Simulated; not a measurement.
# S2KCr, a composed functional: a self-consistent calculation at fixed positions

Program: an electronic-structure code (development build), plane waves with its own PAW datasets. The cell is strained, with displaced atoms. It was generated, and needn't be a real material.

## Input

Lengths are in Å, energies in eV and positions fractional. Keys for the starting density, mixing and convergence are left out.

```yaml
crystal:
  lattice:
    - [3.763942, -0.003623, 0.006433]
    - [-1.885108, 3.251618, -0.058299]
    - [0.014632, -2.290531, 7.295267]
  atoms:
    - { symbol: S, position: [0.274009, 0.537047, 0.828248], spin: 0.0 }
    - { symbol: S, position: [0.729133, 0.457412, 0.168789], spin: 0.0 }
    - { symbol: K, position: [0.505877, 0.000674, 0.497507], spin: 0.0 }
    - { symbol: Cr, position: [0.022775, 0.999652, 0.004362], spin: 3.0 }
kpoints:
  mp_grid: { grid: [6, 6, 3], shift: [0, 0, 0] }
magnetization:
  spin_polarized: true
scf:
  occupations: { method: fermi_dirac, width: 0.1257 }
hamiltonian:
  pseudopotentials: { kind: paw }
  xc: { exchange: pbe, correlation: pbe, exx: { coeff: 0.218 } }
basis:
  ecutwfc: 420
```

## Result

- Free energy: -6725.5610 eV per cell, -1681.3902 eV per atom (its zero depends on the PAW datasets)
- Energy extrapolated to zero smearing: -6725.5610 eV per cell
- Valence electrons: 35
- k-points at the start of the run: 56
- Spin: collinear
- Total spin moment of the cell: about 3.0 μB

Electrons near each atom are the smooth valence density's integral over a sphere (radii in Å: S 1.32, K 1.40, Cr 1.40). The spheres may overlap, only waves up to 11 Å⁻¹ are summed, and the values aren't ionic charges. The spin moments are the program's own, from other spheres that don't overlap.

| Atom | Electrons | Spin moment, μB |
|---|---|---|
| S 1 | 5.36 | -0.12 |
| S 2 | 5.40 | -0.11 |
| K 3 | 7.85 | 0.00 |
| Cr 4 | 13.09 | 2.92 |

Long-wave Fourier components of the smooth valence density, as its integral over the cell times exp(-iG·r), in electrons:

| h k l | d, Å | Re | Im |
|---|---|---|---|
| 0 0 1 | 7.255 | 10.1 | -0.42 |
| 0 0 2 | 3.628 | 12.2 | -0.45 |
| 0 1 -1 | 3.229 | 2.82 | 0.38 |
| 1 -1 0 | 3.214 | 3.58 | -1.21 |
| 1 0 0 | 3.212 | 3.40 | -1.16 |
| 1 -1 1 | 3.140 | 9.32 | -1.65 |
| 1 0 -1 | 3.130 | 9.32 | -1.29 |
| 0 1 0 | 3.084 | 9.20 | -0.09 |
| 0 1 -2 | 2.832 | 17.3 | 0.33 |
| 1 0 1 | 2.776 | 17.1 | -1.60 |
| 1 -1 -1 | 2.772 | 17.2 | -1.40 |
| 1 -1 2 | 2.635 | 0.74 | -1.67 |
| 1 0 -2 | 2.624 | 1.00 | -0.38 |
| 0 1 1 | 2.562 | 1.45 | -0.32 |

This state isn't known to be the ground state.
